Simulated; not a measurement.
# F12Cu2Os2, a composed functional: a self-consistent calculation at fixed positions

Program: an electronic-structure code (development build), plane waves with its own PAW datasets. The cell is a known structure type with other elements put in, at an estimated volume. It was generated, and needn't be a real material.

## Input

Lengths are in Å, energies in eV and positions fractional. Keys for the starting density, mixing and convergence are left out.

```yaml
crystal:
  lattice:
    - [2.43437, 4.304659, 0.0]
    - [-4.954856, 0.0, 0.0]
    - [-2.367176, -1.382148, 9.231556]
  atoms:
    - { symbol: F, position: [0.3632, 0.2519, 0.1264] }
    - { symbol: F, position: [0.6368, 0.7481, 0.8736] }
    - { symbol: Cu, position: [0.0, 0.0, 0.0] }
    - { symbol: Cu, position: [0.5, 0.5, 0.5] }
    - { symbol: F, position: [0.7091, 0.9583, 0.1262] }
    - { symbol: F, position: [0.2909, 0.0417, 0.8738] }
    - { symbol: F, position: [0.4627, 0.8554, 0.3741] }
    - { symbol: F, position: [0.5373, 0.1446, 0.6259] }
    - { symbol: F, position: [0.999, 0.5848, 0.1287] }
    - { symbol: F, position: [0.001, 0.4152, 0.8713] }
    - { symbol: F, position: [0.0893, 0.196, 0.3709] }
    - { symbol: F, position: [0.9107, 0.804, 0.6291] }
    - { symbol: F, position: [0.7561, 0.4943, 0.3735] }
    - { symbol: F, position: [0.2439, 0.5057, 0.6265] }
    - { symbol: Os, position: [0.7305, 0.2236, 0.25] }
    - { symbol: Os, position: [0.2695, 0.7764, 0.75] }
kpoints:
  mp_grid: { grid: [4, 4, 2], shift: [0.5, 0.0, 0.5] }
magnetization:
  spin_polarized: false
scf:
  occupations: { method: gaussian, width: 0.0577 }
  lower_state_search: "off"
hamiltonian:
  pseudopotentials: { kind: paw }
  xc: { exchange: r2scan, correlation: pbe }
basis:
  ecutwfc: 500
```

## Result

- Free energy: -45762.7526 eV per cell, -2860.1720 eV per atom (its zero depends on the PAW datasets)
- Energy extrapolated to zero smearing: -45762.7289 eV per cell
- Valence electrons: 154
- k-points at the start of the run: 16
- Spin: not polarised

Electrons near each atom are the smooth valence density's integral over a sphere (radii in Å: F 0.96, Cu 1.40, Os 1.40). The spheres may overlap, only waves up to 11 Å⁻¹ are summed, and the values aren't ionic charges.

| Atom | Electrons |
|---|---|
| F 1 | 6.77 |
| F 2 | 6.77 |
| Cu 3 | 18.74 |
| Cu 4 | 18.76 |
| F 5 | 6.77 |
| F 6 | 6.77 |
| F 7 | 6.77 |
| F 8 | 6.77 |
| F 9 | 6.76 |
| F 10 | 6.76 |
| F 11 | 6.77 |
| F 12 | 6.77 |
| F 13 | 6.77 |
| F 14 | 6.77 |
| Os 15 | 15.32 |
| Os 16 | 15.32 |

Long-wave Fourier components of the smooth valence density, as its integral over the cell times exp(-iG·r), in electrons:

| h k l | d, Å | Re | Im |
|---|---|---|---|
| 0 0 2 | 4.616 | 7.11 | 0.00 |
| 0 1 0 | 4.266 | 4.25 | 0.00 |
| 1 0 0 | 4.257 | -2.68 | 0.00 |
| 1 -1 -1 | 4.218 | -1.69 | 0.00 |
| 0 1 1 | 4.111 | 7.55 | 0.00 |
| 1 0 -1 | 4.104 | 7.57 | 0.00 |
| 1 -1 0 | 4.099 | 7.75 | 0.00 |
| 0 1 -1 | 3.671 | 56.5 | 0.00 |
| 1 0 1 | 3.665 | 56.9 | 0.00 |
| 1 -1 -2 | 3.619 | 56.2 | 0.00 |
| 1 -1 1 | 3.404 | 1.69 | 0.00 |
| 0 1 2 | 3.393 | -3.50 | 0.00 |
| 1 0 -2 | 3.389 | 1.87 | 0.00 |
| 0 0 3 | 3.077 | 0.02 | 0.00 |

This state isn't known to be the ground state.
